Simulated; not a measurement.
# Ta4Cr2O8, r2SCAN: a self-consistent calculation at fixed positions

Program: an electronic-structure code (development build), plane waves with its own PAW datasets. The cell is a known structure type with other elements put in, at an estimated volume. It was generated, and needn't be a real material.

## Input

Lengths are in Å, energies in eV and positions fractional. Keys for the starting density, mixing and convergence are left out.

```yaml
crystal:
  lattice:
    - [5.377051, 0.0, 0.0]
    - [0.0, 9.476771, 0.0]
    - [0.0, 0.0, 3.018587]
  atoms:
    - { symbol: Ta, position: [0.0622, 0.3222, 0.5] }
    - { symbol: Ta, position: [0.9378, 0.6778, 0.5] }
    - { symbol: Ta, position: [0.5622, 0.1778, 0.5] }
    - { symbol: Ta, position: [0.4378, 0.8222, 0.5] }
    - { symbol: Cr, position: [0.0, 0.0, 0.0] }
    - { symbol: Cr, position: [0.5, 0.5, 0.0] }
    - { symbol: O, position: [0.2295, 0.0433, 0.5] }
    - { symbol: O, position: [0.7705, 0.9567, 0.5] }
    - { symbol: O, position: [0.7295, 0.4567, 0.5] }
    - { symbol: O, position: [0.2705, 0.5433, 0.5] }
    - { symbol: O, position: [0.3722, 0.3141, 0.0] }
    - { symbol: O, position: [0.6278, 0.6859, 0.0] }
    - { symbol: O, position: [0.8722, 0.1859, 0.0] }
    - { symbol: O, position: [0.1278, 0.8141, 0.0] }
kpoints:
  mp_grid: { grid: [4, 2, 6], shift: [0.0, 0.0, 0.5] }
magnetization:
  spin_polarized: false
scf:
  occupations: { method: cold, width: 0.0183 }
  lower_state_search: "off"
hamiltonian:
  pseudopotentials: { kind: paw }
  xc: r2scan
basis:
  ecutwfc: 500
```

## Result

- Free energy: -51091.1504 eV per cell, -3649.3679 eV per atom (its zero depends on the PAW datasets)
- Energy extrapolated to zero smearing: -51091.1499 eV per cell
- Valence electrons: 128
- k-points at the start of the run: 18
- Spin: not polarised

Electrons near each atom are the smooth valence density's integral over a sphere (radii in Å: Ta 1.40, Cr 1.40, O 0.95). The spheres may overlap, only waves up to 11 Å⁻¹ are summed, and the values aren't ionic charges.

| Atom | Electrons |
|---|---|
| Ta 1 | 11.16 |
| Ta 2 | 11.16 |
| Ta 3 | 11.16 |
| Ta 4 | 11.16 |
| Cr 5 | 14.51 |
| Cr 6 | 14.51 |
| O 7 | 5.75 |
| O 8 | 5.75 |
| O 9 | 5.75 |
| O 10 | 5.75 |
| O 11 | 5.81 |
| O 12 | 5.81 |
| O 13 | 5.81 |
| O 14 | 5.81 |

Long-wave Fourier components of the smooth valence density, as its integral over the cell times exp(-iG·r), in electrons:

| h k l | d, Å | Re | Im |
|---|---|---|---|
| 0 2 0 | 4.738 | 3.59 | 0.00 |
| 1 1 0 | 4.677 | 16.1 | 0.00 |
| 1 -1 0 | 4.677 | 16.1 | 0.00 |
| 1 2 0 | 3.555 | 9.25 | 0.00 |
| 1 -2 0 | 3.555 | -9.25 | 0.00 |
| 0 0 1 | 3.019 | -6.93 | 0.00 |
| 1 3 0 | 2.724 | 29.6 | 0.00 |
| 1 -3 0 | 2.724 | 29.6 | 0.00 |
| 2 0 0 | 2.688 | 17.3 | 0.00 |
| 2 1 0 | 2.587 | -0.17 | 0.00 |
| 2 -1 0 | 2.587 | 0.17 | 0.00 |
| 0 2 1 | 2.546 | 5.29 | 0.00 |
| 0 2 -1 | 2.546 | 5.29 | 0.00 |
| 1 1 1 | 2.536 | 27.2 | 0.00 |

This state isn't known to be the ground state.
